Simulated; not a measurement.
# Se8Mo6Sr, PBE: a self-consistent calculation at fixed positions

Program: an electronic-structure code (development build), plane waves with its own PAW datasets. The cell is a known structure type with other elements put in, then strained and with its atoms displaced. It was generated, and needn't be a real material.

## Input

Lengths are in Å, energies in eV and positions fractional. Keys for the starting density, mixing and convergence are left out.

```yaml
crystal:
  lattice:
    - [4.813389, 2.819772, 4.044792]
    - [-4.764005, 2.776961, 4.015278]
    - [-0.012383, -5.666651, 4.07834]
  atoms:
    - { symbol: Se, position: [0.244289, 0.243398, 0.226976] }
    - { symbol: Se, position: [0.755974, 0.702623, 0.768887] }
    - { symbol: Mo, position: [0.225235, 0.437207, 0.552228] }
    - { symbol: Mo, position: [0.563102, 0.253123, 0.428397] }
    - { symbol: Mo, position: [0.482155, 0.557175, 0.211248] }
    - { symbol: Mo, position: [0.756544, 0.569649, 0.464512] }
    - { symbol: Mo, position: [0.430744, 0.779174, 0.615855] }
    - { symbol: Mo, position: [0.592215, 0.443605, 0.756488] }
    - { symbol: Se, position: [0.433725, 0.162046, 0.717642] }
    - { symbol: Se, position: [0.785158, 0.36879, 0.192784] }
    - { symbol: Se, position: [0.117713, 0.69085, 0.378961] }
    - { symbol: Se, position: [0.62108, 0.817822, 0.295672] }
    - { symbol: Se, position: [0.228934, 0.624279, 0.857104] }
    - { symbol: Se, position: [0.866388, 0.217322, 0.58396] }
    - { symbol: Sr, position: [0.020985, 0.961174, 0.013797] }
kpoints:
  mp_grid: { grid: [3, 3, 3], shift: [0.5, 0.0, 0.0] }
magnetization:
  spin_polarized: false
scf:
  occupations: { method: fermi_dirac }
  lower_state_search: "off"
hamiltonian:
  pseudopotentials: { kind: paw }
  xc: pbe
basis:
  ecutwfc: 420
```

## Result

- Free energy: -77034.3868 eV per cell, -5135.6258 eV per atom (its zero depends on the PAW datasets)
- Energy extrapolated to zero smearing: -77034.2763 eV per cell
- Valence electrons: 222
- k-points at the start of the run: 14
- Spin: not polarised

Electrons near each atom are the smooth valence density's integral over a sphere (radii in Å: Se 1.40, Mo 1.40, Sr 1.40). The spheres may overlap, only waves up to 11 Å⁻¹ are summed, and the values aren't ionic charges.

| Atom | Electrons |
|---|---|
| Se 1 | 15.12 |
| Se 2 | 15.79 |
| Mo 3 | 12.96 |
| Mo 4 | 13.32 |
| Mo 5 | 13.09 |
| Mo 6 | 13.54 |
| Mo 7 | 12.78 |
| Mo 8 | 13.40 |
| Se 9 | 15.63 |
| Se 10 | 15.46 |
| Se 11 | 15.37 |
| Se 12 | 15.80 |
| Se 13 | 15.25 |
| Se 14 | 15.23 |
| Sr 15 | 8.01 |

Long-wave Fourier components of the smooth valence density, as its integral over the cell times exp(-iG·r), in electrons:

| h k l | d, Å | Re | Im |
|---|---|---|---|
| 0 0 1 | 6.981 | -44.8 | -0.92 |
| 1 0 0 | 6.888 | -31.8 | 8.96 |
| 0 1 0 | 6.819 | -48.3 | 1.37 |
| 1 0 1 | 4.926 | 13.4 | -17.1 |
| 0 1 1 | 4.913 | 3.93 | 9.35 |
| 1 1 0 | 4.905 | 6.71 | -1.77 |
| 1 0 -1 | 4.881 | 8.50 | -2.14 |
| 0 1 -1 | 4.843 | 16.8 | 4.47 |
| 1 -1 0 | 4.788 | 5.60 | -6.01 |
| 1 1 1 | 4.046 | -1.25 | 0.69 |
| 1 1 -1 | 3.982 | 19.1 | -3.56 |
| 1 -1 -1 | 3.956 | 11.8 | 2.48 |
| 1 -1 1 | 3.942 | 20.5 | -8.03 |
| 0 0 2 | 3.490 | -38.8 | -1.37 |

This state isn't known to be the ground state.
